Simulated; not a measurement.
# Yb2LiCuSi2, r2SCAN +U: a self-consistent calculation at fixed positions

Program: an electronic-structure code (development build), plane waves with its own PAW datasets. The cell is a crystal's, with a point defect. It was generated, and needn't be a real material.

## Input

Lengths are in Å, energies in eV and positions fractional. Keys for the starting density, mixing and convergence are left out.

```yaml
crystal:
  lattice:
    - [2.093884, 3.624445, -0.016544]
    - [-2.062828, 3.606515, -0.003357]
    - [-0.022831, -0.019891, 7.113288]
  atoms:
    - { symbol: Yb, position: [0.021852, 0.037216, 0.995801] }
    - { symbol: Yb, position: [0.003296, 0.02676, 0.504466] }
    - { symbol: Li, position: [0.362015, 0.292439, 0.261901] }
    - { symbol: Cu, position: [0.741328, 0.699639, 0.729277] }
    - { symbol: Si, position: [0.285693, 0.38187, 0.740011] }
    - { symbol: Si, position: [0.706719, 0.57444, 0.188398] }
kpoints:
  mp_grid: { grid: [5, 5, 3], shift: [0.5, 0.5, 0.5] }
magnetization:
  spin_polarized: false
scf:
  occupations: { method: fermi_dirac }
hamiltonian:
  pseudopotentials: { kind: paw }
  xc: r2scan
  hubbard:
    projectors: all-electron-ortho-atomic
    sites:
      - { species: Cu, l: d, u_eff: 3.29 }
      - { species: Yb, l: f, u_eff: 4.37 }
basis:
  ecutwfc: 500
```

## Result

- Free energy: -35725.1621 eV per cell, -5954.1937 eV per atom (its zero depends on the PAW datasets)
- Energy extrapolated to zero smearing: -35725.0841 eV per cell
- Valence electrons: 78
- k-points at the start of the run: 38
- Spin: not polarised

Electrons near each atom are the smooth valence density's integral over a sphere (radii in Å: Yb 1.40, Li 1.40, Cu 1.40, Si 1.40). The spheres may overlap, only waves up to 11 Å⁻¹ are summed, and the values aren't ionic charges.

| Atom | Electrons |
|---|---|
| Yb 1 | 22.32 |
| Yb 2 | 22.19 |
| Li 3 | 3.15 |
| Cu 4 | 19.02 |
| Si 5 | 3.83 |
| Si 6 | 3.48 |

Eigenvalues of the Hubbard occupation matrices (for one spin):

- Yb 1 4f: 0.96 0.97 0.98 0.98 0.99 0.99 0.99
- Yb 2 4f: 0.98 0.98 0.98 0.99 0.99 0.99 0.99
- Cu 4 3d: 0.96 0.97 0.97 0.98 0.98

Long-wave Fourier components of the smooth valence density, as its integral over the cell times exp(-iG·r), in electrons:

| h k l | d, Å | Re | Im |
|---|---|---|---|
| 0 0 1 | 7.113 | -1.46 | 16.6 |
| 1 0 0 | 3.617 | 33.3 | 11.3 |
| 1 1 0 | 3.615 | 17.8 | -14.2 |
| 0 1 0 | 3.590 | 27.2 | 5.26 |
| 0 0 2 | 3.557 | 16.0 | -5.32 |
| 1 0 -1 | 3.235 | 13.7 | -4.71 |
| 1 1 -1 | 3.230 | -3.82 | 9.40 |
| 1 1 1 | 3.216 | 5.84 | -15.4 |
| 1 0 1 | 3.213 | -13.9 | -1.81 |
| 0 1 1 | 3.209 | -14.5 | -5.63 |
| 0 1 -1 | 3.202 | 14.5 | 0.52 |
| 1 0 -2 | 2.546 | 27.3 | -13.9 |
| 1 1 -2 | 2.542 | 43.3 | -8.04 |
| 0 1 2 | 2.530 | 37.7 | -14.8 |

This state isn't known to be the ground state.
